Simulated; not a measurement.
# SH2, r2SCAN: a self-consistent calculation at fixed positions

Program: an electronic-structure code (development build), plane waves with its own PAW datasets. The system is an isolated atom, molecule or cluster in a periodic box.

## Input

Lengths are in Å, energies in eV and positions fractional. Keys for the starting density, mixing and convergence are left out.

```yaml
crystal:
  lattice:
    - [10.897098, 0.0, 0.0]
    - [0.0, 10.935684, 0.0]
    - [0.0, 0.0, 10.559775]
  atoms:
    - { symbol: S, position: [0.437752375, 0.540649181, 0.477884536] }
    - { symbol: H, position: [0.562247625, 0.563792208, 0.451736009] }
    - { symbol: H, position: [0.456495981, 0.436207792, 0.548263991] }
kpoints:
  mp_grid: { grid: [1, 1, 1], shift: [0.0, 0.0, 0.0] }
magnetization:
  spin_polarized: false
scf:
  occupations: { method: methfessel_paxton, width: 0.0459 }
  lower_state_search: "off"
hamiltonian:
  pseudopotentials: { kind: paw }
  xc: r2scan
basis:
  ecutwfc: 500
```

## Result

- Free energy: -937.9022 eV per cell, -312.6341 eV per atom (its zero depends on the PAW datasets)
- Energy extrapolated to zero smearing: -937.9022 eV per cell
- Valence electrons: 8
- k-points at the start of the run: 1
- Spin: not polarised

Electrons near each atom are the smooth valence density's integral over a sphere (radii in Å: S 1.32, H 0.66). The spheres may overlap, only waves up to 11 Å⁻¹ are summed, and the values aren't ionic charges.

| Atom | Electrons |
|---|---|
| S 1 | 5.53 |
| H 2 | 0.70 |
| H 3 | 0.72 |

Long-wave Fourier components of the smooth valence density, as its integral over the cell times exp(-iG·r), in electrons:

| h k l | d, Å | Re | Im |
|---|---|---|---|
| 0 1 0 | 10.936 | -7.22 | 1.47 |
| 1 0 0 | 10.897 | -7.02 | -2.13 |
| 0 0 1 | 10.560 | -7.34 | -0.80 |
| 1 1 0 | 7.719 | 6.68 | 0.66 |
| 1 -1 0 | 7.719 | 6.01 | 3.19 |
| 0 1 1 | 7.596 | 6.93 | -0.62 |
| 0 1 -1 | 7.596 | 6.33 | -2.10 |
| 1 0 1 | 7.583 | 6.30 | 2.63 |
| 1 0 -1 | 7.583 | 6.61 | 1.27 |
| 1 1 1 | 6.232 | -6.26 | -1.27 |
| 1 1 -1 | 6.232 | -6.01 | 0.07 |
| 1 -1 1 | 6.232 | -5.12 | -3.51 |
| 1 -1 -1 | 6.232 | -5.93 | -2.34 |
| 0 2 0 | 5.468 | 5.28 | -2.33 |

This state isn't known to be the ground state.
